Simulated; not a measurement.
# Pt2Li2Yb, PBEsol: a self-consistent calculation at fixed positions

Program: an electronic-structure code (development build), plane waves with its own PAW datasets. The cell is a known structure type with other elements put in, at an estimated volume. It was generated, and needn't be a real material.

## Input

Lengths are in Å, energies in eV and positions fractional. Keys for the starting density, mixing and convergence are left out.

```yaml
crystal:
  lattice:
    - [0.0, 4.008349, 0.0]
    - [4.008349, 0.0, 0.0]
    - [2.004175, 2.004175, -4.817827]
  atoms:
    - { symbol: Pt, position: [0.75, 0.25, 0.5] }
    - { symbol: Pt, position: [0.25, 0.75, 0.5] }
    - { symbol: Li, position: [0.375, 0.375, 0.25] }
    - { symbol: Li, position: [0.625, 0.625, 0.75] }
    - { symbol: Yb, position: [0.0, 0.0, 0.0] }
kpoints:
  mp_grid: { grid: [5, 5, 4], shift: [0.5, 0.5, 0.0] }
magnetization:
  spin_polarized: false
scf:
  occupations: { method: fermi_dirac, width: 0.1036 }
  lower_state_search: "off"
hamiltonian:
  pseudopotentials: { kind: paw }
  xc: pbesol
basis:
  ecutwfc: 420
```

## Result

- Free energy: -38852.5040 eV per cell, -7770.5008 eV per atom (its zero depends on the PAW datasets)
- Energy extrapolated to zero smearing: -38852.4059 eV per cell
- Valence electrons: 66
- k-points at the start of the run: 33
- Spin: not polarised

Electrons near each atom are the smooth valence density's integral over a sphere (radii in Å: Pt 1.40, Li 1.40, Yb 1.40). The spheres may overlap, only waves up to 11 Å⁻¹ are summed, and the values aren't ionic charges.

| Atom | Electrons |
|---|---|
| Pt 1 | 17.09 |
| Pt 2 | 17.09 |
| Li 3 | 3.83 |
| Li 4 | 3.83 |
| Yb 5 | 22.03 |

Long-wave Fourier components of the smooth valence density, as its integral over the cell times exp(-iG·r), in electrons:

| h k l | d, Å | Re | Im |
|---|---|---|---|
| 0 0 1 | 4.818 | -9.36 | 0.00 |
| 0 1 0 | 3.701 | 15.3 | 0.00 |
| 0 1 1 | 3.701 | 15.3 | 0.00 |
| 1 0 0 | 3.701 | 15.3 | 0.00 |
| 1 0 1 | 3.701 | 15.3 | 0.00 |
| 1 1 1 | 2.834 | -0.99 | 0.00 |
| 1 -1 0 | 2.834 | -0.99 | 0.00 |
| 0 1 2 | 2.506 | 17.0 | 0.00 |
| 0 1 -1 | 2.506 | 17.0 | 0.00 |
| 1 0 2 | 2.506 | 17.0 | 0.00 |
| 1 0 -1 | 2.506 | 17.0 | 0.00 |
| 1 1 0 | 2.443 | 31.4 | 0.00 |
| 1 1 2 | 2.443 | 31.4 | 0.00 |
| 1 -1 1 | 2.443 | 31.4 | 0.00 |

This state isn't known to be the ground state.
